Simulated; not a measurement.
# Ga3Nb, r2SCAN with spin-orbit coupling: a self-consistent calculation at fixed positions

Program: an electronic-structure code (development build), plane waves with its own PAW datasets. The cell is strained, with displaced atoms. It was generated, and needn't be a real material.

## Input

Lengths are in Å, energies in eV and positions fractional. Keys for the starting density, mixing and convergence are left out.

```yaml
crystal:
  lattice:
    - [-0.09066, 3.786011, -0.040001]
    - [3.801602, -0.09066, 0.034958]
    - [1.815357, 1.893577, -4.459292]
  atoms:
    - { symbol: Ga, position: [0.55016, 0.51183, 0.013086] }
    - { symbol: Ga, position: [0.686782, 0.275895, 0.503656] }
    - { symbol: Ga, position: [0.263351, 0.75898, 0.438402] }
    - { symbol: Nb, position: [0.012578, 0.024382, 0.997221], spin: 1, spin_axis: [0.35089, 0.36601, -0.86193] }
kpoints:
  mp_grid: { grid: [5, 5, 4], shift: [0.5, 0.5, 0.0] }
magnetization:
  noncollinear: true
  spin_orbit: true
scf:
  occupations: { method: fermi_dirac }
hamiltonian:
  pseudopotentials: { kind: paw_fr }
  xc: r2scan
basis:
  ecutwfc: 500
```

## Result

- Free energy: -15922.3776 eV per cell, -3980.5944 eV per atom (its zero depends on the PAW datasets)
- Energy extrapolated to zero smearing: -15922.3696 eV per cell
- Valence electrons: 52
- k-points at the start of the run: 100
- Spin: spinor wavefunctions, with every site's spin moment under 0.01 μB

Electrons near each atom are the smooth valence density's integral over a sphere (radii in Å: Ga 1.40, Nb 1.40). The spheres may overlap, only waves up to 11 Å⁻¹ are summed, and the values aren't ionic charges.

| Atom | Electrons |
|---|---|
| Ga 1 | 12.37 |
| Ga 2 | 12.25 |
| Ga 3 | 12.31 |
| Nb 4 | 11.45 |

Long-wave Fourier components of the smooth valence density, as the integral over the cell of the density times exp(-iG·r), in electrons:

| h k l | d, Å | Re | Im |
|---|---|---|---|
| 0 0 1 | 4.455 | -0.57 | -4.55 |
| 0 1 0 | 3.516 | -2.96 | -0.35 |
| 1 0 1 | 3.507 | -0.44 | 3.53 |
| 0 1 1 | 3.472 | 3.13 | 0.79 |
| 1 0 0 | 3.457 | -6.05 | 1.70 |
| 1 -1 0 | 2.746 | -1.45 | -5.98 |
| 1 1 1 | 2.619 | -3.33 | -8.87 |
| 1 -1 1 | 2.367 | 26.4 | 4.73 |
| 0 1 -1 | 2.360 | -5.35 | -0.19 |
| 1 0 2 | 2.359 | 0.16 | 4.75 |
| 0 1 2 | 2.320 | -9.60 | -0.48 |
| 1 0 -1 | 2.313 | 3.80 | 1.22 |
| 1 -1 -1 | 2.310 | 25.8 | 0.20 |
| 1 1 2 | 2.259 | 24.4 | 1.05 |

This state isn't known to be the ground state.
